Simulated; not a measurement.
# Mg2V4O8, a composed functional: a self-consistent calculation at fixed positions

Program: an electronic-structure code (development build), plane waves with its own PAW datasets. The cell matches entry 9012338 of the Crystallography Open Database, at 0.975 times its volume per atom.

## Input

Lengths are in Å, energies in eV and positions fractional. Keys for the starting density, mixing and convergence are left out.

```yaml
crystal:
  lattice:
    - [0.0, 4.174948, 4.174948]
    - [4.174948, 0.0, 4.174948]
    - [4.174948, 4.174948, 0.0]
  atoms:
    - { symbol: Mg, position: [0.0, 0.0, 0.0] }
    - { symbol: Mg, position: [0.25, 0.25, 0.25] }
    - { symbol: V, position: [0.625, 0.625, 0.625] }
    - { symbol: V, position: [0.125, 0.625, 0.625] }
    - { symbol: V, position: [0.625, 0.625, 0.125] }
    - { symbol: V, position: [0.625, 0.125, 0.625] }
    - { symbol: O, position: [0.384, 0.384, 0.384] }
    - { symbol: O, position: [0.402, 0.866, 0.866] }
    - { symbol: O, position: [0.384, 0.384, 0.848] }
    - { symbol: O, position: [0.866, 0.402, 0.866] }
    - { symbol: O, position: [0.848, 0.384, 0.384] }
    - { symbol: O, position: [0.866, 0.866, 0.866] }
    - { symbol: O, position: [0.384, 0.848, 0.384] }
    - { symbol: O, position: [0.866, 0.866, 0.402] }
kpoints:
  mp_grid: { grid: [4, 4, 4], shift: [0.0, 0.0, 0.0] }
magnetization:
  spin_polarized: false
scf:
  occupations: { method: fermi_dirac }
  lower_state_search: "off"
hamiltonian:
  pseudopotentials: { kind: paw }
  xc: { exchange: r2scan, correlation: pbesol }
basis:
  ecutwfc: 500
```

## Result

- Free energy: -20114.4722 eV per cell, -1436.7480 eV per atom (its zero depends on the PAW datasets)
- Energy extrapolated to zero smearing: -20114.2520 eV per cell
- Valence electrons: 120
- k-points at the start of the run: 8
- Spin: not polarised

Electrons near each atom are the smooth valence density's integral over a sphere (radii in Å: Mg 1.40, V 1.40, O 0.95). The spheres may overlap, only waves up to 11 Å⁻¹ are summed, and the values aren't ionic charges.

| Atom | Electrons |
|---|---|
| Mg 1 | 9.96 |
| Mg 2 | 9.96 |
| V 3 | 12.85 |
| V 4 | 12.85 |
| V 5 | 12.85 |
| V 6 | 12.85 |
| O 7 | 5.83 |
| O 8 | 5.83 |
| O 9 | 5.83 |
| O 10 | 5.83 |
| O 11 | 5.83 |
| O 12 | 5.83 |
| O 13 | 5.83 |
| O 14 | 5.83 |

Long-wave Fourier components of the smooth valence density, as its integral over the cell times exp(-iG·r), in electrons:

| h k l | d, Å | Re | Im |
|---|---|---|---|
| 0 0 1 | 4.821 | -9.12 | 9.12 |
| 0 1 0 | 4.821 | -9.12 | 9.12 |
| 1 0 0 | 4.821 | -9.12 | 9.12 |
| 1 1 1 | 4.821 | -9.12 | -9.12 |
| 0 1 -1 | 2.952 | 14.5 | 0.00 |
| 1 0 -1 | 2.952 | 14.5 | 0.00 |
| 1 1 2 | 2.952 | 14.5 | 0.00 |
| 1 2 1 | 2.952 | 14.5 | 0.00 |
| 1 -1 0 | 2.952 | 14.5 | 0.00 |
| 2 1 1 | 2.952 | 14.5 | 0.00 |
| 0 1 2 | 2.518 | 16.2 | 16.2 |
| 0 2 1 | 2.518 | 16.2 | 16.2 |
| 1 0 2 | 2.518 | 16.2 | 16.2 |
| 1 1 -1 | 2.518 | 16.2 | -16.2 |

This state isn't known to be the ground state.
